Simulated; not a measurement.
# Ir2K6, r2SCAN: a self-consistent calculation at fixed positions

Program: an electronic-structure code (development build), plane waves with its own PAW datasets. The cell is a known structure type with other elements put in, at an estimated volume. It was generated, and needn't be a real material.

## Input

Lengths are in Å, energies in eV and positions fractional. Keys for the starting density, mixing and convergence are left out.

```yaml
crystal:
  lattice:
    - [6.454012, 0.0, 0.0]
    - [0.0, 6.454012, 0.0]
    - [0.0, 0.0, 6.454012]
  atoms:
    - { symbol: Ir, position: [0.0, 0.0, 0.0] }
    - { symbol: Ir, position: [0.5, 0.5, 0.5] }
    - { symbol: K, position: [0.25, 0.0, 0.5] }
    - { symbol: K, position: [0.5, 0.75, 0.0] }
    - { symbol: K, position: [0.75, 0.0, 0.5] }
    - { symbol: K, position: [0.5, 0.25, 0.0] }
    - { symbol: K, position: [0.0, 0.5, 0.75] }
    - { symbol: K, position: [0.0, 0.5, 0.25] }
kpoints:
  mp_grid: { grid: [3, 3, 3], shift: [0.0, 0.0, 0.0] }
magnetization:
  spin_polarized: false
scf:
  occupations: { method: fermi_dirac }
  lower_state_search: "off"
hamiltonian:
  pseudopotentials: { kind: paw }
  xc: r2scan
basis:
  ecutwfc: 500
```

## Result

- Free energy: -33146.3573 eV per cell, -4143.2947 eV per atom (its zero depends on the PAW datasets)
- Energy extrapolated to zero smearing: -33146.2646 eV per cell
- Valence electrons: 88
- k-points at the start of the run: 4
- Spin: not polarised

Electrons near each atom are the smooth valence density's integral over a sphere (radii in Å: Ir 1.40, K 1.40). The spheres may overlap, only waves up to 11 Å⁻¹ are summed, and the values aren't ionic charges.

| Atom | Electrons |
|---|---|
| Ir 1 | 15.73 |
| Ir 2 | 15.73 |
| K 3 | 7.85 |
| K 4 | 7.85 |
| K 5 | 7.85 |
| K 6 | 7.85 |
| K 7 | 7.85 |
| K 8 | 7.85 |

Long-wave Fourier components of the smooth valence density, as its integral over the cell times exp(-iG·r), in electrons:

| h k l | d, Å | Re | Im |
|---|---|---|---|
| 0 1 1 | 4.564 | 14.1 | 0.00 |
| 0 1 -1 | 4.564 | 14.1 | 0.00 |
| 1 0 1 | 4.564 | 14.1 | 0.00 |
| 1 0 -1 | 4.564 | 14.1 | 0.00 |
| 1 1 0 | 4.564 | 14.1 | 0.00 |
| 1 -1 0 | 4.564 | 14.1 | 0.00 |
| 0 0 2 | 3.227 | 32.0 | 0.00 |
| 0 2 0 | 3.227 | 32.0 | 0.00 |
| 2 0 0 | 3.227 | 32.0 | 0.00 |
| 0 1 2 | 2.886 | 19.5 | 0.00 |
| 0 1 -2 | 2.886 | 19.5 | 0.00 |
| 0 2 1 | 2.886 | -19.5 | 0.00 |
| 0 2 -1 | 2.886 | -19.5 | 0.00 |
| 1 0 2 | 2.886 | -19.5 | 0.00 |

This state isn't known to be the ground state.
